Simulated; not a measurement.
# Cr, PBE0: a self-consistent calculation at fixed positions

Program: an electronic-structure code (development build), plane waves with its own PAW datasets. The system is an isolated atom, molecule or cluster in a periodic box.

## Input

Lengths are in Å, energies in eV and positions fractional. Keys for the starting density, mixing and convergence are left out.

```yaml
crystal:
  lattice:
    - [8.094042, 0.0, 0.0]
    - [0.0, 8.745406, 0.0]
    - [0.0, 0.0, 8.154945]
  atoms:
    - { symbol: Cr, position: [0.5, 0.5, 0.5], spin: 6.0 }
kpoints:
  mp_grid: { grid: [1, 1, 1], shift: [0, 0, 0] }
magnetization:
  spin_polarized: true
scf:
  occupations: { method: fermi_dirac }
hamiltonian:
  pseudopotentials: { kind: paw }
  xc: pbe0
basis:
  ecutwfc: 420
```

## Result

- Free energy: -3374.1347 eV per cell, -3374.1347 eV per atom (its zero depends on the PAW datasets)
- Valence electrons: 14
- k-points at the start of the run: 1
- Spin: collinear
- Total spin moment of the cell: about 6.0 μB

Electrons near each atom are the smooth valence density's integral over a sphere (radii in Å: Cr 1.40). The spheres may overlap, only waves up to 11 Å⁻¹ are summed, and the values aren't ionic charges. The spin moments are the program's own, from other spheres that don't overlap.

| Atom | Electrons | Spin moment, μB |
|---|---|---|
| Cr 1 | 12.81 | 5.96 |

Long-wave Fourier components of the smooth valence density, as its integral over the cell times exp(-iG·r), in electrons:

| h k l | d, Å | Re | Im |
|---|---|---|---|
| 0 1 0 | 8.745 | -13.2 | 0.00 |
| 0 0 1 | 8.155 | -13.1 | 0.00 |
| 1 0 0 | 8.094 | -13.1 | 0.00 |
| 0 1 1 | 5.964 | 12.4 | 0.00 |
| 0 1 -1 | 5.964 | 12.4 | 0.00 |
| 1 1 0 | 5.940 | 12.4 | 0.00 |
| 1 -1 0 | 5.940 | 12.4 | 0.00 |
| 1 0 1 | 5.745 | 12.3 | 0.00 |
| 1 0 -1 | 5.745 | 12.3 | 0.00 |
| 1 1 1 | 4.801 | -11.7 | 0.00 |
| 1 1 -1 | 4.801 | -11.7 | 0.00 |
| 1 -1 1 | 4.801 | -11.7 | 0.00 |
| 1 -1 -1 | 4.801 | -11.7 | 0.00 |
| 0 2 0 | 4.373 | 11.4 | 0.00 |

This state isn't known to be the ground state.
